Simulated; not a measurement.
# O6Bi2Ag2, PBE: a self-consistent calculation at fixed positions

Program: an electronic-structure code (development build), plane waves with its own PAW datasets. The cell is strained, with displaced atoms. It was generated, and needn't be a real material.

## Input

Lengths are in Å, energies in eV and positions fractional. Keys for the starting density, mixing and convergence are left out.

```yaml
crystal:
  lattice:
    - [5.563748, -0.109412, 0.119942]
    - [-2.876627, 4.838625, -0.186321]
    - [0.177405, -3.328233, 5.638785]
  atoms:
    - { symbol: O, position: [0.543154, 0.486461, 0.782303] }
    - { symbol: O, position: [0.295795, 0.830834, 0.77604] }
    - { symbol: O, position: [0.93561, 0.243489, 0.783004] }
    - { symbol: O, position: [0.464073, 0.521338, 0.224593] }
    - { symbol: O, position: [0.696524, 0.161495, 0.230586] }
    - { symbol: O, position: [0.051607, 0.751549, 0.222553] }
    - { symbol: Bi, position: [0.346051, 0.679119, 0.026389] }
    - { symbol: Bi, position: [0.656392, 0.314125, 0.97774] }
    - { symbol: Ag, position: [0.131871, 0.262278, 0.391178] }
    - { symbol: Ag, position: [0.865258, 0.741709, 0.599866] }
kpoints:
  mp_grid: { grid: [4, 5, 3], shift: [0.0, 0.0, 0.0] }
magnetization:
  spin_polarized: false
scf:
  occupations: { method: fermi_dirac }
  lower_state_search: "off"
hamiltonian:
  pseudopotentials: { kind: paw }
  xc: pbe
basis:
  ecutwfc: 420
```

## Result

- Free energy: -43369.0374 eV per cell, -4336.9037 eV per atom (its zero depends on the PAW datasets)
- Energy extrapolated to zero smearing: -43369.0176 eV per cell
- Valence electrons: 104
- k-points at the start of the run: 31
- Spin: not polarised

Electrons near each atom are the smooth valence density's integral over a sphere (radii in Å: O 0.95, Bi 1.40, Ag 1.40). The spheres may overlap, only waves up to 11 Å⁻¹ are summed, and the values aren't ionic charges.

| Atom | Electrons |
|---|---|
| O 1 | 5.61 |
| O 2 | 5.60 |
| O 3 | 5.67 |
| O 4 | 5.62 |
| O 5 | 5.62 |
| O 6 | 5.65 |
| Bi 7 | 13.13 |
| Bi 8 | 13.17 |
| Ag 9 | 17.87 |
| Ag 10 | 17.85 |

Long-wave Fourier components of the smooth valence density, as its integral over the cell times exp(-iG·r), in electrons:

| h k l | d, Å | Re | Im |
|---|---|---|---|
| 0 0 1 | 5.545 | 2.73 | -1.15 |
| 0 1 -1 | 4.654 | 5.32 | -1.13 |
| 1 -1 0 | 4.611 | 6.67 | 0.72 |
| 1 0 0 | 4.558 | 5.22 | 0.83 |
| 1 -1 1 | 4.330 | -15.8 | -0.04 |
| 1 0 -1 | 4.092 | -15.0 | -0.14 |
| 0 1 0 | 4.055 | -14.9 | 0.24 |
| 0 1 -2 | 3.218 | -34.7 | 1.09 |
| 1 0 1 | 3.137 | -33.8 | -0.57 |
| 1 -1 -1 | 3.075 | -32.8 | 0.55 |
| 1 -1 2 | 2.832 | -14.2 | -0.87 |
| 1 -2 1 | 2.809 | 27.4 | 0.86 |
| 2 -1 0 | 2.779 | 26.5 | 0.02 |
| 0 0 2 | 2.773 | -3.96 | 0.94 |

This state isn't known to be the ground state.
